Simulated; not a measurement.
# Pb4Te4Pd6, PBE: a self-consistent calculation at fixed positions

Program: an electronic-structure code (development build), plane waves with its own PAW datasets. The cell is strained, with displaced atoms. It was generated, and needn't be a real material.

## Input

Lengths are in Å, energies in eV and positions fractional. Keys for the starting density, mixing and convergence are left out.

```yaml
crystal:
  lattice:
    - [8.434536, -0.002894, -0.013085]
    - [-0.001999, 5.862296, 0.002073]
    - [-0.009613, 0.002205, 6.263201]
  atoms:
    - { symbol: Pb, position: [0.2551, 0.751912, 0.813541] }
    - { symbol: Pb, position: [0.748625, 0.260189, 0.190029] }
    - { symbol: Pb, position: [0.251686, 0.256517, 0.256361] }
    - { symbol: Pb, position: [0.751226, 0.768794, 0.7403] }
    - { symbol: Te, position: [0.962157, 0.239051, 0.667663] }
    - { symbol: Te, position: [0.540363, 0.23849, 0.661824] }
    - { symbol: Te, position: [0.457016, 0.753694, 0.325332] }
    - { symbol: Te, position: [0.043041, 0.747079, 0.337543] }
    - { symbol: Pd, position: [0.251657, 0.252273, 0.782118] }
    - { symbol: Pd, position: [0.744111, 0.747018, 0.212739] }
    - { symbol: Pd, position: [0.99717, 0.007542, 0.996234] }
    - { symbol: Pd, position: [0.503954, 0.499825, 0.992766] }
    - { symbol: Pd, position: [0.501423, 0.994799, 0.985802] }
    - { symbol: Pd, position: [0.997787, 0.489614, 0.003273] }
kpoints:
  mp_grid: { grid: [2, 3, 3], shift: [0.5, 0.5, 0.0] }
magnetization:
  spin_polarized: false
scf:
  occupations: { method: fermi_dirac }
  lower_state_search: "off"
hamiltonian:
  pseudopotentials: { kind: paw }
  xc: pbe
basis:
  ecutwfc: 420
```

## Result

- Free energy: -117386.7151 eV per cell, -8384.7654 eV per atom (its zero depends on the PAW datasets)
- Energy extrapolated to zero smearing: -117386.6205 eV per cell
- Valence electrons: 228
- k-points at the start of the run: 9
- Spin: not polarised

Electrons near each atom are the smooth valence density's integral over a sphere (radii in Å: Pb 1.40, Te 1.40, Pd 1.40). The spheres may overlap, only waves up to 11 Å⁻¹ are summed, and the values aren't ionic charges.

| Atom | Electrons |
|---|---|
| Pb 1 | 12.04 |
| Pb 2 | 12.05 |
| Pb 3 | 11.95 |
| Pb 4 | 11.97 |
| Te 5 | 14.27 |
| Te 6 | 14.26 |
| Te 7 | 14.24 |
| Te 8 | 14.17 |
| Pd 9 | 17.45 |
| Pd 10 | 17.43 |
| Pd 11 | 17.50 |
| Pd 12 | 17.49 |
| Pd 13 | 17.55 |
| Pd 14 | 17.46 |

Long-wave Fourier components of the smooth valence density, as its integral over the cell times exp(-iG·r), in electrons:

| h k l | d, Å | Re | Im |
|---|---|---|---|
| 1 0 0 | 8.434 | -1.29 | 0.41 |
| 0 0 1 | 6.263 | 51.6 | 1.91 |
| 0 1 0 | 5.862 | 1.74 | -1.27 |
| 1 0 -1 | 5.036 | -17.5 | 2.10 |
| 1 0 1 | 5.021 | 16.1 | 0.29 |
| 1 -1 0 | 4.815 | 16.7 | 3.71 |
| 1 1 0 | 4.812 | -17.6 | -1.64 |
| 0 1 1 | 4.282 | 30.0 | 4.75 |
| 0 1 -1 | 4.279 | -32.4 | -5.22 |
| 2 0 0 | 4.217 | 30.6 | -0.34 |
| 1 -1 -1 | 3.822 | 5.54 | 1.45 |
| 1 1 -1 | 3.818 | -1.04 | -3.64 |
| 1 1 1 | 3.814 | -5.68 | -4.19 |
| 1 -1 1 | 3.813 | 2.45 | 3.50 |

This state isn't known to be the ground state.
